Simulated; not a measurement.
# ZnMo, r2SCAN: a self-consistent calculation at fixed positions

Program: an electronic-structure code (development build), plane waves with its own PAW datasets. The cell is a known structure type with other elements put in, at an estimated volume. It was generated, and needn't be a real material.

## Input

Lengths are in Å, energies in eV and positions fractional. Keys for the starting density, mixing and convergence are left out.

```yaml
crystal:
  lattice:
    - [3.2475779, 0.0, 0.0]
    - [0.0, 3.2475779, 0.0]
    - [0.0, 0.0, 3.2475779]
  atoms:
    - { symbol: Zn, position: [0.0, 0.0, 0.0] }
    - { symbol: Mo, position: [0.5, 0.5, 0.5] }
kpoints:
  mp_grid: { grid: [6, 6, 6], shift: [0.0, 0.0, 0.0] }
magnetization:
  spin_polarized: false
scf:
  occupations: { method: fermi_dirac }
  lower_state_search: "off"
hamiltonian:
  pseudopotentials: { kind: paw }
  xc: r2scan
basis:
  ecutwfc: 500
```

## Result

- Free energy: -8292.0598 eV per cell, -4146.0299 eV per atom (its zero depends on the PAW datasets)
- Energy extrapolated to zero smearing: -8292.0276 eV per cell
- Valence electrons: 26
- k-points at the start of the run: 20
- Spin: not polarised

Electrons near each atom are the smooth valence density's integral over a sphere (radii in Å: Zn 1.40, Mo 1.40). The spheres may overlap, only waves up to 11 Å⁻¹ are summed, and the values aren't ionic charges.

| Atom | Electrons |
|---|---|
| Zn 1 | 11.39 |
| Mo 2 | 12.33 |

Long-wave Fourier components of the smooth valence density, as its integral over the cell times exp(-iG·r), in electrons:

| h k l | d, Å | Re | Im |
|---|---|---|---|
| 0 0 1 | 3.248 | 0.55 | 0.00 |
| 0 1 0 | 3.248 | 0.55 | 0.00 |
| 1 0 0 | 3.248 | 0.55 | 0.00 |
| 0 1 1 | 2.296 | 12.5 | 0.00 |
| 0 1 -1 | 2.296 | 12.5 | 0.00 |
| 1 0 1 | 2.296 | 12.5 | 0.00 |
| 1 0 -1 | 2.296 | 12.5 | 0.00 |
| 1 1 0 | 2.296 | 12.5 | 0.00 |
| 1 -1 0 | 2.296 | 12.5 | 0.00 |
| 1 1 1 | 1.875 | 2.18 | 0.00 |
| 1 1 -1 | 1.875 | 2.18 | 0.00 |
| 1 -1 1 | 1.875 | 2.18 | 0.00 |
| 1 -1 -1 | 1.875 | 2.18 | 0.00 |
| 0 0 2 | 1.624 | 8.18 | 0.00 |

This state isn't known to be the ground state.
